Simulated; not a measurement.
# Ir4Th2, PBE: a self-consistent calculation at fixed positions

Program: an electronic-structure code (development build), plane waves with its own PAW datasets. The cell is disordered. It was generated, and needn't be a real material.

## Input

Lengths are in Å, energies in eV and positions fractional. Keys for the starting density, mixing and convergence are left out.

```yaml
crystal:
  lattice:
    - [4.616617, -1.095449, 1.020223]
    - [-0.690424, 5.510222, -0.594363]
    - [-0.196579, 0.567093, 4.709437]
  atoms:
    - { symbol: Ir, position: [0.947645, 0.239815, 0.755619] }
    - { symbol: Ir, position: [0.974354, 0.458127, 0.268166] }
    - { symbol: Ir, position: [0.491793, 0.887256, 0.972281] }
    - { symbol: Ir, position: [0.949277, 0.859824, 0.078807] }
    - { symbol: Th, position: [0.489523, 0.397467, 0.968694] }
    - { symbol: Th, position: [0.308017, 0.998993, 0.499587] }
kpoints:
  mp_grid: { grid: [4, 4, 4], shift: [0.0, 0.5, 0.5] }
magnetization:
  spin_polarized: false
scf:
  occupations: { method: fermi_dirac }
  lower_state_search: "off"
hamiltonian:
  pseudopotentials: { kind: paw }
  xc: pbe
basis:
  ecutwfc: 420
```

## Result

- Free energy: -74208.2409 eV per cell, -12368.0402 eV per atom (its zero depends on the PAW datasets)
- Energy extrapolated to zero smearing: -74208.1682 eV per cell
- Valence electrons: 92
- k-points at the start of the run: 32
- Spin: not polarised

Electrons near each atom are the smooth valence density's integral over a sphere (radii in Å: Ir 1.40, Th 1.40). The spheres may overlap, only waves up to 11 Å⁻¹ are summed, and the values aren't ionic charges.

| Atom | Electrons |
|---|---|
| Ir 1 | 16.44 |
| Ir 2 | 16.20 |
| Ir 3 | 16.73 |
| Ir 4 | 16.53 |
| Th 5 | 9.04 |
| Th 6 | 8.98 |

Long-wave Fourier components of the smooth valence density, as its integral over the cell times exp(-iG·r), in electrons:

| h k l | d, Å | Re | Im |
|---|---|---|---|
| 0 1 0 | 5.190 | 8.56 | -2.47 |
| 0 0 1 | 4.686 | 24.0 | -2.60 |
| 1 0 0 | 4.465 | 15.5 | 2.82 |
| 1 -1 0 | 4.247 | -12.3 | 4.89 |
| 0 1 1 | 3.615 | 19.2 | 21.2 |
| 1 0 1 | 3.525 | -5.84 | -1.60 |
| 0 1 -1 | 3.356 | -4.41 | 2.95 |
| 1 -1 1 | 3.299 | -6.61 | 6.24 |
| 1 -1 -1 | 3.014 | 17.1 | 0.53 |
| 1 0 -1 | 3.002 | -4.80 | 12.8 |
| 1 1 0 | 2.897 | -7.15 | -11.6 |
| 1 -2 0 | 2.722 | -3.30 | -5.14 |
| 1 1 1 | 2.642 | 9.59 | 14.8 |
| 0 2 0 | 2.595 | 2.20 | 22.5 |

This state isn't known to be the ground state.
